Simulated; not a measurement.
# Cs2AgSn6, PBE: a self-consistent calculation at fixed positions

Program: an electronic-structure code (development build), plane waves with its own PAW datasets. The cell is a known structure type with other elements put in, then strained and with its atoms displaced. It was generated, and needn't be a real material.

## Input

Lengths are in Å, energies in eV and positions fractional. Keys for the starting density, mixing and convergence are left out.

```yaml
crystal:
  lattice:
    - [-0.000277, 5.094727, 5.124406]
    - [4.924267, -0.103181, 5.22731]
    - [4.865897, 5.139261, -0.044811]
  atoms:
    - { symbol: Cs, position: [0.244827, 0.249117, 0.254367] }
    - { symbol: Cs, position: [0.753738, 0.752649, 0.751098] }
    - { symbol: Ag, position: [0.009546, 0.995137, 0.994108] }
    - { symbol: Sn, position: [0.764233, 0.238197, 0.233742] }
    - { symbol: Sn, position: [0.239914, 0.759742, 0.23727] }
    - { symbol: Sn, position: [0.239644, 0.760105, 0.764293] }
    - { symbol: Sn, position: [0.753813, 0.245126, 0.759727] }
    - { symbol: Sn, position: [0.236294, 0.238541, 0.759029] }
    - { symbol: Sn, position: [0.760485, 0.759329, 0.240958] }
kpoints:
  mp_grid: { grid: [3, 3, 3], shift: [0.0, 0.5, 0.0] }
magnetization:
  spin_polarized: false
scf:
  occupations: { method: fermi_dirac }
  lower_state_search: "off"
hamiltonian:
  pseudopotentials: { kind: paw }
  xc: pbe
basis:
  ecutwfc: 420
```

## Result

- Free energy: -55071.5961 eV per cell, -6119.0662 eV per atom (its zero depends on the PAW datasets)
- Energy extrapolated to zero smearing: -55071.5093 eV per cell
- Valence electrons: 121
- k-points at the start of the run: 14
- Spin: not polarised

Electrons near each atom are the smooth valence density's integral over a sphere (radii in Å: Cs 1.40, Ag 1.40, Sn 1.40). The spheres may overlap, only waves up to 11 Å⁻¹ are summed, and the values aren't ionic charges.

| Atom | Electrons |
|---|---|
| Cs 1 | 6.77 |
| Cs 2 | 6.77 |
| Ag 3 | 19.07 |
| Sn 4 | 12.30 |
| Sn 5 | 12.25 |
| Sn 6 | 12.37 |
| Sn 7 | 12.21 |
| Sn 8 | 12.25 |
| Sn 9 | 12.21 |

Long-wave Fourier components of the smooth valence density, as its integral over the cell times exp(-iG·r), in electrons:

| h k l | d, Å | Re | Im |
|---|---|---|---|
| 0 1 0 | 5.967 | 21.3 | 0.51 |
| 0 0 1 | 5.875 | 21.9 | 0.65 |
| 1 0 0 | 5.814 | 21.7 | -0.99 |
| 1 1 1 | 5.813 | 22.0 | 0.18 |
| 1 1 0 | 5.196 | 27.2 | -0.90 |
| 1 0 1 | 5.167 | 27.1 | -0.78 |
| 0 1 1 | 4.895 | 27.0 | 1.11 |
| 0 1 -1 | 3.717 | 4.02 | 0.33 |
| 2 1 1 | 3.613 | 3.93 | -2.22 |
| 1 2 1 | 3.583 | 3.91 | -0.20 |
| 1 -1 0 | 3.574 | 3.70 | -1.46 |
| 1 0 -1 | 3.543 | 3.82 | -0.85 |
| 1 1 2 | 3.533 | 3.91 | 0.14 |
| 1 2 0 | 3.152 | 11.1 | -0.07 |

This state isn't known to be the ground state.
